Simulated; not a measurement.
# Cu4HgY, PBE: a self-consistent calculation at fixed positions

Program: an electronic-structure code (development build), plane waves with its own PAW datasets. The cell is a known structure type with other elements put in, then strained and with its atoms displaced. It was generated, and needn't be a real material.

## Input

Lengths are in Å, energies in eV and positions fractional. Keys for the starting density, mixing and convergence are left out.

```yaml
crystal:
  lattice:
    - [-0.074454, 3.731655, 3.68863]
    - [3.626573, -0.090886, 3.705061]
    - [3.636545, 3.758058, -0.100858]
  atoms:
    - { symbol: Cu, position: [0.363674, 0.386743, 0.346203] }
    - { symbol: Cu, position: [0.899454, 0.419348, 0.345401] }
    - { symbol: Cu, position: [0.333947, 0.381209, 0.885057] }
    - { symbol: Cu, position: [0.339646, 0.894267, 0.376706] }
    - { symbol: Hg, position: [0.012923, 0.006225, 0.001727] }
    - { symbol: "Y", position: [0.778831, 0.746776, 0.739303] }
kpoints:
  mp_grid: { grid: [4, 4, 4], shift: [0.5, 0.5, 0.5] }
magnetization:
  spin_polarized: false
scf:
  occupations: { method: fermi_dirac }
  lower_state_search: "off"
hamiltonian:
  pseudopotentials: { kind: paw }
  xc: pbe
basis:
  ecutwfc: 420
```

## Result

- Free energy: -44163.7174 eV per cell, -7360.6196 eV per atom (its zero depends on the PAW datasets)
- Energy extrapolated to zero smearing: -44163.6874 eV per cell
- Valence electrons: 107
- k-points at the start of the run: 32
- Spin: not polarised

Electrons near each atom are the smooth valence density's integral over a sphere (radii in Å: Cu 1.40, Hg 1.40, Y 1.40). The spheres may overlap, only waves up to 11 Å⁻¹ are summed, and the values aren't ionic charges.

| Atom | Electrons |
|---|---|
| Cu 1 | 18.51 |
| Cu 2 | 18.52 |
| Cu 3 | 18.49 |
| Cu 4 | 18.47 |
| Hg 5 | 18.59 |
| Y 6 | 8.81 |

Long-wave Fourier components of the smooth valence density, as its integral over the cell times exp(-iG·r), in electrons:

| h k l | d, Å | Re | Im |
|---|---|---|---|
| 0 0 1 | 4.364 | -2.92 | -20.9 |
| 0 1 0 | 4.347 | -10.6 | -13.2 |
| 1 0 0 | 4.325 | 2.36 | -25.2 |
| 1 1 1 | 4.210 | -6.13 | 15.8 |
| 1 0 1 | 3.788 | 4.40 | -1.11 |
| 1 1 0 | 3.745 | -0.37 | 0.47 |
| 0 1 1 | 3.668 | 4.17 | -1.24 |
| 0 1 -1 | 2.706 | 14.1 | -9.05 |
| 1 -1 0 | 2.659 | 15.7 | -1.67 |
| 1 0 -1 | 2.651 | 16.4 | 0.04 |
| 2 1 1 | 2.623 | 14.7 | 8.11 |
| 1 1 2 | 2.612 | 16.1 | -7.43 |
| 1 2 1 | 2.591 | 13.2 | -8.37 |
| 1 -1 1 | 2.302 | 22.1 | 25.0 |

This state isn't known to be the ground state.
